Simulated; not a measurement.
# S4GaInCd, r2SCAN: a self-consistent calculation at fixed positions

Program: an electronic-structure code (development build), plane waves with its own PAW datasets. The cell matches entry 1538374 of the Crystallography Open Database, at 0.984 times its volume per atom.

## Input

Lengths are in Å, energies in eV and positions fractional. Keys for the starting density, mixing and convergence are left out.

```yaml
crystal:
  lattice:
    - [3.893633, 0.0, 0.0]
    - [-1.946816, 3.371985, 0.0]
    - [0.0, 0.0, 12.65555]
  atoms:
    - { symbol: S, position: [0.0, 0.0, 0.342] }
    - { symbol: S, position: [0.3333, 0.6667, 0.102] }
    - { symbol: Ga, position: [0.3333, 0.6667, 0.286] }
    - { symbol: In, position: [0.3333, 0.6667, 0.804] }
    - { symbol: Cd, position: [0.0, 0.0, 0.537] }
    - { symbol: S, position: [0.6667, 0.3333, 0.923] }
    - { symbol: S, position: [0.3333, 0.6667, 0.611] }
kpoints:
  mp_grid: { grid: [5, 5, 2], shift: [0.0, 0.0, 0.0] }
magnetization:
  spin_polarized: false
scf:
  occupations: { method: gaussian, width: 0.1463 }
  lower_state_search: "off"
hamiltonian:
  pseudopotentials: { kind: paw }
  xc: r2scan
basis:
  ecutwfc: 500
```

## Result

- Free energy: -21295.3616 eV per cell, -3042.1945 eV per atom (its zero depends on the PAW datasets)
- Energy extrapolated to zero smearing: -21295.3345 eV per cell
- Valence electrons: 70
- k-points at the start of the run: 18
- Spin: not polarised

Electrons near each atom are the smooth valence density's integral over a sphere (radii in Å: S 1.32, Ga 1.40, In 1.40, Cd 1.40). The spheres may overlap, only waves up to 11 Å⁻¹ are summed, and the values aren't ionic charges.

| Atom | Electrons |
|---|---|
| S 1 | 5.46 |
| S 2 | 5.05 |
| Ga 3 | 12.11 |
| In 4 | 11.36 |
| Cd 5 | 18.94 |
| S 6 | 5.06 |
| S 7 | 5.55 |

Long-wave Fourier components of the smooth valence density, as the integral over the cell of the density times exp(-iG·r), in electrons:

| h k l | d, Å | Re | Im |
|---|---|---|---|
| 0 0 1 | 12.656 | -15.3 | 2.00 |
| 0 0 2 | 6.328 | 0.09 | 2.77 |
| 0 0 3 | 4.218 | -9.08 | 16.3 |
| 1 0 0 | 3.372 | 4.03 | -18.1 |
| 0 1 0 | 3.372 | 4.03 | 18.1 |
| 1 -1 0 | 3.372 | 4.01 | 18.1 |
| 1 0 1 | 3.258 | -19.4 | 2.50 |
| 1 0 -1 | 3.258 | -14.5 | 1.03 |
| 0 1 1 | 3.258 | -14.5 | -1.03 |
| 0 1 -1 | 3.258 | -19.4 | -2.50 |
| 1 -1 1 | 3.258 | -14.5 | -1.03 |
| 1 -1 -1 | 3.258 | -19.4 | -2.50 |
| 0 0 4 | 3.164 | 7.28 | -28.1 |
| 0 1 2 | 2.976 | 15.4 | -18.7 |

This state isn't known to be the ground state.
